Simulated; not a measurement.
# As2Rh2, PBE: a self-consistent calculation at fixed positions

Program: an electronic-structure code (development build), plane waves with its own PAW datasets. The cell is a known structure type with other elements put in, at an estimated volume. It was generated, and needn't be a real material.

## Input

Lengths are in Å, energies in eV and positions fractional. Keys for the starting density, mixing and convergence are left out.

```yaml
crystal:
  lattice:
    - [0.0, 3.355105, 0.0]
    - [3.355105, 0.0, 0.0]
    - [1.677552, 1.677552, -5.676569]
  atoms:
    - { symbol: As, position: [0.416, 0.416, 0.168] }
    - { symbol: As, position: [0.166, 0.666, 0.668] }
    - { symbol: Rh, position: [0.0, 0.0, 0.0] }
    - { symbol: Rh, position: [0.75, 0.25, 0.5] }
kpoints:
  mp_grid: { grid: [6, 6, 3], shift: [0.5, 0.5, 0.5] }
magnetization:
  spin_polarized: false
scf:
  occupations: { method: fermi_dirac }
  lower_state_search: "off"
hamiltonian:
  pseudopotentials: { kind: paw }
  xc: pbe
basis:
  ecutwfc: 420
```

## Result

- Free energy: -22518.8364 eV per cell, -5629.7091 eV per atom (its zero depends on the PAW datasets)
- Energy extrapolated to zero smearing: -22518.7964 eV per cell
- Valence electrons: 64
- k-points at the start of the run: 33
- Spin: not polarised

Electrons near each atom are the smooth valence density's integral over a sphere (radii in Å: As 1.40, Rh 1.40). The spheres may overlap, only waves up to 11 Å⁻¹ are summed, and the values aren't ionic charges.

| Atom | Electrons |
|---|---|
| As 1 | 14.28 |
| As 2 | 14.28 |
| Rh 3 | 16.40 |
| Rh 4 | 16.40 |

Long-wave Fourier components of the smooth valence density, as the integral over the cell of the density times exp(-iG·r), in electrons:

| h k l | d, Å | Re | Im |
|---|---|---|---|
| 0 1 1 | 3.217 | -2.93 | 7.55 |
| 1 0 0 | 3.217 | 7.55 | -2.93 |
| 0 1 0 | 3.217 | -2.93 | -7.55 |
| 1 0 1 | 3.217 | 7.55 | 2.93 |
| 0 0 2 | 2.838 | 10.5 | -16.5 |
| 0 1 2 | 2.510 | 17.9 | -0.34 |
| 0 1 -1 | 2.510 | 17.9 | 0.34 |
| 1 0 2 | 2.510 | 0.34 | 17.9 |
| 1 0 -1 | 2.510 | 0.34 | -17.9 |
| 1 1 0 | 2.189 | 22.9 | 13.6 |
| 1 1 2 | 2.189 | 22.9 | -13.6 |
| 1 -1 1 | 2.189 | 22.9 | -13.6 |
| 1 -1 -1 | 2.189 | 22.9 | 13.6 |
| 0 1 3 | 1.881 | 8.65 | 15.1 |

This state isn't known to be the ground state.
